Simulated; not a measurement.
# Ga2N2, LDA: a self-consistent calculation at fixed positions

Program: an electronic-structure code (development build), plane waves with its own PAW datasets. The cell is strained, with displaced atoms. It was generated, and needn't be a real material.

## Input

Lengths are in Å, energies in eV and positions fractional. Keys for the starting density, mixing and convergence are left out.

```yaml
crystal:
  lattice:
    - [1.513648, 2.761205, -0.073717]
    - [-1.585241, 2.802539, -0.052951]
    - [-0.033734, -0.118805, 5.215405]
  atoms:
    - { symbol: Ga, position: [0.16746, 0.412934, 0.982721] }
    - { symbol: Ga, position: [0.64745, 0.682965, 0.51885] }
    - { symbol: "N", position: [0.324771, 0.361927, 0.405632] }
    - { symbol: "N", position: [0.629565, 0.687409, 0.850181] }
kpoints:
  mp_grid: { grid: [7, 7, 4], shift: [0.0, 0.0, 0.5] }
magnetization:
  spin_polarized: false
scf:
  occupations: { method: gaussian, width: 0.0159 }
  lower_state_search: "off"
hamiltonian:
  pseudopotentials: { kind: paw }
  xc: lda
basis:
  ecutwfc: 420
```

## Result

- Free energy: -8161.6843 eV per cell, -2040.4211 eV per atom (its zero depends on the PAW datasets)
- Energy extrapolated to zero smearing: -8161.6843 eV per cell
- Valence electrons: 36
- k-points at the start of the run: 98
- Spin: not polarised

Electrons near each atom are the smooth valence density's integral over a sphere (radii in Å: Ga 1.40, N 1.02). The spheres may overlap, only waves up to 11 Å⁻¹ are summed, and the values aren't ionic charges.

| Atom | Electrons |
|---|---|
| Ga 1 | 13.23 |
| Ga 2 | 13.59 |
| N 3 | 4.96 |
| N 4 | 5.35 |

Long-wave Fourier components of the smooth valence density, as its integral over the cell times exp(-iG·r), in electrons:

| h k l | d, Å | Re | Im |
|---|---|---|---|
| 0 0 1 | 5.211 | -1.12 | 3.63 |
| 1 1 0 | 2.779 | -14.4 | -3.39 |
| 0 1 0 | 2.737 | -14.2 | 3.96 |
| 1 0 0 | 2.676 | -4.53 | -1.01 |
| 0 0 2 | 2.606 | 16.5 | 5.65 |
| 1 1 -1 | 2.500 | -7.04 | 8.77 |
| 0 1 -1 | 2.433 | 1.07 | -7.05 |
| 1 0 -1 | 2.414 | 11.6 | -8.92 |
| 0 1 1 | 2.413 | -6.38 | -9.06 |
| 1 1 1 | 2.407 | 1.04 | 5.55 |
| 1 0 1 | 2.348 | 5.45 | -10.8 |
| 1 1 -2 | 1.946 | -7.07 | 0.64 |
| 1 0 -2 | 1.899 | -3.28 | -1.22 |
| 0 1 -2 | 1.897 | -10.3 | 3.84 |

This state isn't known to be the ground state.
